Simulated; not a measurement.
# Tl3Yb, LDA: a self-consistent calculation at fixed positions

Program: an electronic-structure code (development build), plane waves with its own PAW datasets. The cell is a known structure type with other elements put in, at an estimated volume. It was generated, and needn't be a real material.

## Input

Lengths are in Å, energies in eV and positions fractional. Keys for the starting density, mixing and convergence are left out.

```yaml
crystal:
  lattice:
    - [4.628212, 0.0, 0.0]
    - [0.0, 4.628212, 0.0]
    - [0.0, 0.0, 4.628212]
  atoms:
    - { symbol: Tl, position: [0.0, 0.5, 0.5] }
    - { symbol: Tl, position: [0.5, 0.0, 0.5] }
    - { symbol: Tl, position: [0.5, 0.5, 0.0] }
    - { symbol: Yb, position: [0.0, 0.0, 0.0] }
kpoints:
  mp_grid: { grid: [4, 4, 4], shift: [0.5, 0.5, 0.5] }
magnetization:
  spin_polarized: false
scf:
  occupations: { method: methfessel_paxton, width: 0.096 }
  lower_state_search: "off"
hamiltonian:
  pseudopotentials: { kind: paw }
  xc: lda
basis:
  ecutwfc: 420
```

## Result

- Free energy: -47001.5086 eV per cell, -11750.3771 eV per atom (its zero depends on the PAW datasets)
- Energy extrapolated to zero smearing: -47001.5049 eV per cell
- Valence electrons: 63
- k-points at the start of the run: 4
- Spin: not polarised

Electrons near each atom are the smooth valence density's integral over a sphere (radii in Å: Tl 1.40, Yb 1.40). The spheres may overlap, only waves up to 11 Å⁻¹ are summed, and the values aren't ionic charges.

| Atom | Electrons |
|---|---|
| Tl 1 | 11.38 |
| Tl 2 | 11.38 |
| Tl 3 | 11.38 |
| Yb 4 | 22.08 |

Long-wave Fourier components of the smooth valence density, as its integral over the cell times exp(-iG·r), in electrons:

| h k l | d, Å | Re | Im |
|---|---|---|---|
| 0 0 1 | 4.628 | 10.2 | 0.00 |
| 0 1 0 | 4.628 | 10.2 | 0.00 |
| 1 0 0 | 4.628 | 10.2 | 0.00 |
| 0 1 1 | 3.273 | 9.64 | 0.00 |
| 0 1 -1 | 3.273 | 9.64 | 0.00 |
| 1 0 1 | 3.273 | 9.64 | 0.00 |
| 1 0 -1 | 3.273 | 9.64 | 0.00 |
| 1 1 0 | 3.273 | 9.64 | 0.00 |
| 1 -1 0 | 3.273 | 9.64 | 0.00 |
| 1 1 1 | 2.672 | 33.2 | 0.00 |
| 1 1 -1 | 2.672 | 33.2 | 0.00 |
| 1 -1 1 | 2.672 | 33.2 | 0.00 |
| 1 -1 -1 | 2.672 | 33.2 | 0.00 |
| 0 0 2 | 2.314 | 28.3 | 0.00 |

This state isn't known to be the ground state.
